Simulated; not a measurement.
# Tm3As4, a composed functional: a self-consistent calculation at fixed positions

Program: an electronic-structure code (development build), plane waves with its own PAW datasets. The cell is a crystal's, with a point defect. It was generated, and needn't be a real material.

## Input

Lengths are in Å, energies in eV and positions fractional. Keys for the starting density, mixing and convergence are left out.

```yaml
crystal:
  lattice:
    - [-2.889886, 0.074115, 2.598493]
    - [3.096114, -5.89455, 2.656491]
    - [3.041208, 5.987874, 2.898045]
  atoms:
    - { symbol: Tm, position: [0.021838, 0.992559, 0.009175] }
    - { symbol: Tm, position: [0.99955, 0.494134, 0.489899] }
    - { symbol: Tm, position: [0.483466, 0.004215, 0.518686] }
    - { symbol: As, position: [0.004687, 0.260435, 0.759195] }
    - { symbol: As, position: [0.012403, 0.771658, 0.252582] }
    - { symbol: As, position: [0.50927, 0.298871, 0.250491] }
    - { symbol: As, position: [0.548938, 0.750587, 0.759287] }
kpoints:
  mp_grid: { grid: [5, 3, 3], shift: [0.5, 0.5, 0.5] }
magnetization:
  spin_polarized: false
scf:
  occupations: { method: fermi_dirac }
  lower_state_search: "off"
hamiltonian:
  pseudopotentials: { kind: paw }
  xc:
    exchange: { pbe: { weight: 1.0, kappa: 1.01, mu: 0.2542 } }
    correlation: pbesol
basis:
  ecutwfc: 420
```

## Result

- Free energy: -58460.6529 eV per cell, -8351.5218 eV per atom (its zero depends on the PAW datasets)
- Energy extrapolated to zero smearing: -58460.1229 eV per cell
- Valence electrons: 129
- k-points at the start of the run: 23
- Spin: not polarised

Electrons near each atom are the smooth valence density's integral over a sphere (radii in Å: Tm 1.40, As 1.40). The spheres may overlap, only waves up to 11 Å⁻¹ are summed, and the values aren't ionic charges.

| Atom | Electrons |
|---|---|
| Tm 1 | 20.92 |
| Tm 2 | 20.96 |
| Tm 3 | 20.93 |
| As 4 | 13.90 |
| As 5 | 14.00 |
| As 6 | 14.13 |
| As 7 | 14.11 |

Long-wave Fourier components of the smooth valence density, as its integral over the cell times exp(-iG·r), in electrons:

| h k l | d, Å | Re | Im |
|---|---|---|---|
| 0 0 1 | 6.847 | -19.4 | -0.13 |
| 0 1 0 | 6.686 | 17.7 | 0.21 |
| 0 1 -1 | 5.937 | 19.8 | -1.84 |
| 0 1 1 | 4.116 | 18.6 | 5.42 |
| 1 0 0 | 3.864 | 18.2 | -1.24 |
| 0 1 -2 | 3.603 | 19.6 | 7.56 |
| 0 2 -1 | 3.532 | -26.3 | 3.61 |
| 1 -1 0 | 3.510 | -10.8 | -4.95 |
| 1 0 -1 | 3.461 | 19.6 | 3.11 |
| 0 0 2 | 3.423 | 6.40 | -0.75 |
| 0 2 0 | 3.343 | 9.28 | 12.6 |
| 1 -1 1 | 3.297 | 7.46 | -2.27 |
| 1 0 1 | 3.277 | 12.8 | -3.85 |
| 1 1 0 | 3.202 | -14.4 | -3.80 |

This state isn't known to be the ground state.
